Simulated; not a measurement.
# Ag6S2Pt, PBE: a self-consistent calculation at fixed positions

Program: an electronic-structure code (development build), plane waves with its own PAW datasets. The cell is disordered. It was generated, and needn't be a real material.

## Input

Lengths are in Å, energies in eV and positions fractional. Keys for the starting density, mixing and convergence are left out.

```yaml
crystal:
  lattice:
    - [5.501763, 0.651132, 0.26584]
    - [1.219558, 5.936959, -0.1112]
    - [0.209917, 1.345657, 5.97264]
  atoms:
    - { symbol: Ag, position: [0.421036, 0.542684, 0.475086] }
    - { symbol: Ag, position: [0.998896, 0.015492, 0.184443] }
    - { symbol: Ag, position: [0.965975, 0.437918, 0.359882] }
    - { symbol: Ag, position: [0.751519, 0.834217, 0.596951] }
    - { symbol: S, position: [0.173025, 0.961656, 0.584436] }
    - { symbol: S, position: [0.163745, 0.281416, 0.761232] }
    - { symbol: Pt, position: [0.137923, 0.64472, 0.932967] }
    - { symbol: Ag, position: [0.673896, 0.41889, 0.897585] }
    - { symbol: Ag, position: [0.556198, 0.852487, 0.080787] }
kpoints:
  mp_grid: { grid: [4, 3, 3], shift: [0.0, 0.0, 0.0] }
magnetization:
  spin_polarized: false
scf:
  occupations: { method: fermi_dirac, width: 0.0671 }
  lower_state_search: "off"
hamiltonian:
  pseudopotentials: { kind: paw }
  xc: pbe
basis:
  ecutwfc: 420
```

## Result

- Free energy: -59867.8520 eV per cell, -6651.9836 eV per atom (its zero depends on the PAW datasets)
- Energy extrapolated to zero smearing: -59867.8280 eV per cell
- Valence electrons: 144
- k-points at the start of the run: 19
- Spin: not polarised

Electrons near each atom are the smooth valence density's integral over a sphere (radii in Å: Ag 1.40, S 1.32, Pt 1.40). The spheres may overlap, only waves up to 11 Å⁻¹ are summed, and the values aren't ionic charges.

| Atom | Electrons |
|---|---|
| Ag 1 | 17.93 |
| Ag 2 | 17.96 |
| Ag 3 | 17.96 |
| Ag 4 | 17.91 |
| S 5 | 5.21 |
| S 6 | 5.19 |
| Pt 7 | 16.77 |
| Ag 8 | 17.92 |
| Ag 9 | 17.87 |

Long-wave Fourier components of the smooth valence density, as its integral over the cell times exp(-iG·r), in electrons:

| h k l | d, Å | Re | Im |
|---|---|---|---|
| 0 0 1 | 5.991 | 4.29 | -5.95 |
| 0 1 0 | 5.661 | -17.0 | 24.9 |
| 1 0 0 | 5.261 | 9.47 | 13.0 |
| 1 1 0 | 4.603 | 6.20 | -6.42 |
| 0 1 1 | 4.545 | 6.18 | -9.37 |
| 1 0 1 | 4.046 | -5.11 | -12.6 |
| 1 1 1 | 4.033 | -4.28 | -5.34 |
| 1 0 -1 | 3.866 | 1.95 | 14.7 |
| 0 1 -1 | 3.787 | 12.7 | 12.3 |
| 1 -1 0 | 3.381 | 8.60 | 18.0 |
| 1 1 -1 | 3.359 | 20.7 | -3.20 |
| 1 -1 -1 | 3.049 | -33.0 | -14.7 |
| 0 0 2 | 2.995 | 21.5 | 2.79 |
| 1 2 0 | 2.879 | -25.0 | -12.3 |

This state isn't known to be the ground state.
